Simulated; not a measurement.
# N8B4Fe2, a composed functional: a self-consistent calculation at fixed positions

Program: an electronic-structure code (development build), plane waves with its own PAW datasets. The cell is a known structure type with other elements put in, at an estimated volume. It was generated, and needn't be a real material.

## Input

Lengths are in Å, energies in eV and positions fractional. Keys for the starting density, mixing and convergence are left out.

```yaml
crystal:
  lattice:
    - [4.7864023, 2.85905535, 0.0]
    - [4.7864023, -2.85905535, 0.0]
    - [1.43968413, 0.0, -4.35320608]
  atoms:
    - { symbol: "N", position: [0.49453, 0.79275, 0.0195] }
    - { symbol: "N", position: [0.20725, 0.50547, 0.4805] }
    - { symbol: "N", position: [0.50547, 0.20725, 0.9805] }
    - { symbol: "N", position: [0.79275, 0.49453, 0.5195] }
    - { symbol: B, position: [0.92276, 0.70736, 0.3717] }
    - { symbol: B, position: [0.29264, 0.07724, 0.1283] }
    - { symbol: B, position: [0.07724, 0.29264, 0.6283] }
    - { symbol: B, position: [0.70736, 0.92276, 0.8717] }
    - { symbol: Fe, position: [0.34699, 0.65301, 0.75] }
    - { symbol: Fe, position: [0.65301, 0.34699, 0.25] }
    - { symbol: "N", position: [0.95441, 0.77231, 0.0287] }
    - { symbol: "N", position: [0.22769, 0.04559, 0.4713] }
    - { symbol: "N", position: [0.04559, 0.22769, 0.9713] }
    - { symbol: "N", position: [0.77231, 0.95441, 0.5287] }
kpoints:
  mp_grid: { grid: [4, 4, 4], shift: [0.0, 0.0, 0.0] }
magnetization:
  spin_polarized: false
scf:
  occupations: { method: cold, width: 0.2676 }
  lower_state_search: "off"
hamiltonian:
  pseudopotentials: { kind: paw }
  xc: { exchange: { rpw86: 0.38, b88: 0.62 }, correlation: pbe }
basis:
  ecutwfc: 420
```

## Result

- Free energy: -12706.8150 eV per cell, -907.6296 eV per atom (its zero depends on the PAW datasets)
- Energy extrapolated to zero smearing: -12706.7996 eV per cell
- Valence electrons: 84
- k-points at the start of the run: 24
- Spin: not polarised

Electrons near each atom are the smooth valence density's integral over a sphere (radii in Å: N 1.02, B 1.15, Fe 1.40). The spheres may overlap, only waves up to 11 Å⁻¹ are summed, and the values aren't ionic charges.

| Atom | Electrons |
|---|---|
| N 1 | 4.96 |
| N 2 | 4.96 |
| N 3 | 4.96 |
| N 4 | 4.96 |
| B 5 | 4.47 |
| B 6 | 4.47 |
| B 7 | 4.47 |
| B 8 | 4.47 |
| Fe 9 | 15.61 |
| Fe 10 | 15.61 |
| N 11 | 5.02 |
| N 12 | 5.02 |
| N 13 | 5.02 |
| N 14 | 5.02 |

Long-wave Fourier components of the smooth valence density, as its integral over the cell times exp(-iG·r), in electrons:

| h k l | d, Å | Re | Im |
|---|---|---|---|
| 0 1 0 | 4.840 | -9.96 | 0.00 |
| 1 0 0 | 4.840 | -9.96 | 0.00 |
| 1 1 0 | 4.544 | 15.1 | 0.00 |
| 0 1 1 | 3.545 | -11.2 | 0.00 |
| 1 0 1 | 3.545 | 11.2 | 0.00 |
| 0 1 -1 | 2.997 | 21.0 | 0.00 |
| 1 0 -1 | 2.997 | -21.0 | 0.00 |
| 1 -1 0 | 2.859 | -5.09 | 0.00 |
| 1 2 0 | 2.677 | -17.3 | 0.00 |
| 2 1 0 | 2.677 | -17.3 | 0.00 |
| 1 2 1 | 2.629 | -20.9 | 0.00 |
| 2 1 1 | 2.629 | 20.9 | 0.00 |
| 0 2 0 | 2.420 | -7.35 | 0.00 |
| 2 0 0 | 2.420 | -7.35 | 0.00 |

This state isn't known to be the ground state.
